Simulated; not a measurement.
# ErPd2Al3, PBE: a self-consistent calculation at fixed positions

Program: an electronic-structure code (development build), plane waves with its own PAW datasets. The cell is a known structure type with other elements put in, then strained and with its atoms displaced. It was generated, and needn't be a real material.

## Input

Lengths are in Å, energies in eV and positions fractional. Keys for the starting density, mixing and convergence are left out.

```yaml
crystal:
  lattice:
    - [5.192059, -0.116951, -0.001287]
    - [-2.697313, 4.61108, -0.119605]
    - [-0.001001, -0.107995, 4.038201]
  atoms:
    - { symbol: Er, position: [0.99434, 0.999516, 0.026962] }
    - { symbol: Pd, position: [0.334017, 0.660875, 0.995995] }
    - { symbol: Pd, position: [0.669897, 0.336972, 0.995695] }
    - { symbol: Al, position: [0.501423, 0.999649, 0.484302] }
    - { symbol: Al, position: [0.489374, 0.487998, 0.508688] }
    - { symbol: Al, position: [0.984361, 0.490725, 0.502788] }
kpoints:
  mp_grid: { grid: [4, 4, 5], shift: [0.0, 0.0, 0.0] }
magnetization:
  spin_polarized: false
scf:
  occupations: { method: fermi_dirac }
  lower_state_search: "off"
hamiltonian:
  pseudopotentials: { kind: paw }
  xc: pbe
basis:
  ecutwfc: 420
```

## Result

- Free energy: -27648.1938 eV per cell, -4608.0323 eV per atom (its zero depends on the PAW datasets)
- Energy extrapolated to zero smearing: -27647.8964 eV per cell
- Valence electrons: 67
- k-points at the start of the run: 42
- Spin: not polarised

Electrons near each atom are the smooth valence density's integral over a sphere (radii in Å: Er 1.40, Pd 1.40, Al 1.40). The spheres may overlap, only waves up to 11 Å⁻¹ are summed, and the values aren't ionic charges.

| Atom | Electrons |
|---|---|
| Er 1 | 20.06 |
| Pd 2 | 17.67 |
| Pd 3 | 17.70 |
| Al 4 | 2.57 |
| Al 5 | 2.57 |
| Al 6 | 2.67 |

Long-wave Fourier components of the smooth valence density, as its integral over the cell times exp(-iG·r), in electrons:

| h k l | d, Å | Re | Im |
|---|---|---|---|
| 1 -1 0 | 4.595 | 2.17 | 0.80 |
| 0 1 0 | 4.544 | 0.89 | -0.26 |
| 1 0 0 | 4.421 | 1.87 | 0.87 |
| 0 0 1 | 4.034 | 41.2 | -2.18 |
| 0 1 -1 | 3.100 | 2.66 | 3.01 |
| 1 -1 1 | 3.070 | 3.82 | -1.98 |
| 1 0 -1 | 3.022 | 3.31 | 3.36 |
| 1 -1 -1 | 2.995 | 3.56 | 3.38 |
| 0 1 1 | 2.940 | 2.63 | -2.79 |
| 1 0 1 | 2.940 | 3.38 | -2.07 |
| 1 -2 0 | 2.669 | 34.1 | -0.13 |
| 2 -1 0 | 2.594 | 33.2 | 0.18 |
| 1 1 0 | 2.567 | 32.9 | 0.37 |
| 2 -2 0 | 2.298 | 2.26 | 1.13 |

This state isn't known to be the ground state.
